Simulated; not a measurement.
# Sr4S4Nd2, PBE: a self-consistent calculation at fixed positions

Program: an electronic-structure code (development build), plane waves with its own PAW datasets. The cell is a stack of two films. It was generated, and needn't be a real material.

## Input

Lengths are in Å, energies in eV and positions fractional. Keys for the starting density, mixing and convergence are left out.

```yaml
crystal:
  lattice:
    - [4.209313, 0.126322, -0.065259]
    - [-1.20462, -3.816389, -0.03169]
    - [-0.349769, 0.279516, 23.395612]
  atoms:
    - { symbol: Sr, position: [0.598457, 0.309725, 0.074333] }
    - { symbol: Sr, position: [0.284939, 0.728647, 0.225184] }
    - { symbol: Sr, position: [0.921995, 0.972275, 0.384883] }
    - { symbol: Sr, position: [0.55247, 0.347148, 0.552224] }
    - { symbol: S, position: [0.030622, 0.710896, 0.68111] }
    - { symbol: S, position: [0.506983, 0.112243, 0.677531] }
    - { symbol: Nd, position: [0.582837, 0.593578, 0.790624] }
    - { symbol: Nd, position: [0.007644, 0.068123, 0.951906] }
    - { symbol: S, position: [0.452999, 0.611713, 0.913098] }
    - { symbol: S, position: [0.961085, 0.175576, 0.820306] }
kpoints:
  mp_grid: { grid: [5, 5, 1], shift: [0.5, 0.0, 0.0] }
magnetization:
  spin_polarized: false
scf:
  occupations: { method: fermi_dirac }
  lower_state_search: "off"
hamiltonian:
  pseudopotentials: { kind: paw }
  xc: pbe
basis:
  ecutwfc: 420
```

## Result

- Free energy: -32450.5915 eV per cell, -3245.0592 eV per atom (its zero depends on the PAW datasets)
- Energy extrapolated to zero smearing: -32449.8852 eV per cell
- Valence electrons: 92
- k-points at the start of the run: 13
- Spin: not polarised

Electrons near each atom are the smooth valence density's integral over a sphere (radii in Å: Sr 1.40, S 1.32, Nd 1.40). The spheres may overlap, only waves up to 11 Å⁻¹ are summed, and the values aren't ionic charges.

| Atom | Electrons |
|---|---|
| Sr 1 | 7.99 |
| Sr 2 | 7.95 |
| Sr 3 | 7.94 |
| Sr 4 | 7.94 |
| S 5 | 5.27 |
| S 6 | 5.31 |
| Nd 7 | 11.62 |
| Nd 8 | 11.62 |
| S 9 | 5.45 |
| S 10 | 5.53 |

Long-wave Fourier components of the smooth valence density, as its integral over the cell times exp(-iG·r), in electrons:

| h k l | d, Å | Re | Im |
|---|---|---|---|
| 0 0 1 | 23.381 | 12.8 | 19.1 |
| 0 0 2 | 11.691 | -3.66 | 7.74 |
| 0 0 3 | 7.794 | 1.62 | 1.54 |
| 0 0 4 | 5.845 | 2.45 | 1.29 |
| 0 0 5 | 4.676 | 9.08 | 6.58 |
| 1 0 0 | 3.974 | -5.36 | 5.67 |
| 1 0 -1 | 3.942 | 8.66 | 3.67 |
| 0 0 6 | 3.897 | -9.54 | -2.74 |
| 1 0 1 | 3.894 | -4.94 | -6.32 |
| 1 0 -2 | 3.806 | 6.45 | -9.11 |
| 0 1 0 | 3.778 | 0.80 | -2.02 |
| 0 1 -1 | 3.745 | -2.67 | 3.70 |
| 1 0 2 | 3.721 | 1.37 | 17.4 |
| 0 1 1 | 3.714 | 2.46 | -7.80 |

This state isn't known to be the ground state.
